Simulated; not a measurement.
# Si3C2Y2, a composed functional: a self-consistent calculation at fixed positions

Program: an electronic-structure code (development build), plane waves with its own PAW datasets. The cell is a known structure type with other elements put in, at an estimated volume. It was generated, and needn't be a real material.

## Input

Lengths are in Å, energies in eV and positions fractional. Keys for the starting density, mixing and convergence are left out.

```yaml
crystal:
  lattice:
    - [3.706233, 0.0, 0.0]
    - [1.853117, -7.491381, 0.0]
    - [0.0, 0.0, -3.952227]
  atoms:
    - { symbol: Si, position: [0.0, 0.0, 0.0] }
    - { symbol: C, position: [0.1048, 0.7904, 0.0] }
    - { symbol: C, position: [0.8952, 0.2096, 0.0] }
    - { symbol: Si, position: [0.2175, 0.565, 0.0] }
    - { symbol: Si, position: [0.7825, 0.435, 0.0] }
    - { symbol: "Y", position: [0.36452, 0.27096, 0.5] }
    - { symbol: "Y", position: [0.63548, 0.72904, 0.5] }
kpoints:
  mp_grid: { grid: [3, 2, 3], shift: [0, 0, 0] }
magnetization:
  spin_polarized: false
scf:
  occupations: { method: methfessel_paxton, width: 0.1122 }
hamiltonian:
  pseudopotentials: { kind: paw }
  xc:
    exchange: pbe
    correlation: pbe
    exx: [{ coeff: 0.344, omega: 0.569 }, { coeff: 0.074 }]
basis:
  ecutwfc: 420
```

## Result

The hybrid ran on the mesh above. Its free energy and density were then corrected to a 5×3×5 mesh, by adding the change that a PBE run showed between the two meshes.

- Free energy: -10113.6530 eV per cell, -1444.8076 eV per atom (its zero depends on the PAW datasets)
- Valence electrons: 42
- k-points at the start of the run: 8
- Spin: not polarised

Electrons near each atom are the smooth valence density's integral over a sphere (radii in Å: Si 1.40, C 1.06, Y 1.40). The spheres may overlap, only waves up to 11 Å⁻¹ are summed, and the values aren't ionic charges.

| Atom | Electrons |
|---|---|
| Si 1 | 4.92 |
| C 2 | 4.31 |
| C 3 | 4.31 |
| Si 4 | 4.73 |
| Si 5 | 4.73 |
| Y 6 | 8.90 |
| Y 7 | 8.90 |

Long-wave Fourier components of the smooth valence density, as its integral over the cell times exp(-iG·r), in electrons:

| h k l | d, Å | Re | Im |
|---|---|---|---|
| 0 1 0 | 7.491 | -3.47 | 0.00 |
| 0 0 1 | 3.952 | -1.77 | 0.00 |
| 0 2 0 | 3.746 | -13.5 | 0.00 |
| 1 0 0 | 3.598 | -1.54 | 0.00 |
| 1 1 0 | 3.598 | -1.54 | 0.00 |
| 0 1 1 | 3.496 | 1.63 | 0.00 |
| 0 1 -1 | 3.496 | 1.63 | 0.00 |
| 1 2 0 | 2.976 | 6.53 | 0.00 |
| 1 -1 0 | 2.976 | 6.55 | 0.00 |
| 0 2 1 | 2.719 | 6.80 | 0.00 |
| 0 2 -1 | 2.719 | 6.80 | 0.00 |
| 1 0 1 | 2.660 | 10.4 | 0.00 |
| 1 0 -1 | 2.660 | 10.4 | 0.00 |
| 1 1 1 | 2.660 | 10.4 | 0.00 |

This state isn't known to be the ground state.
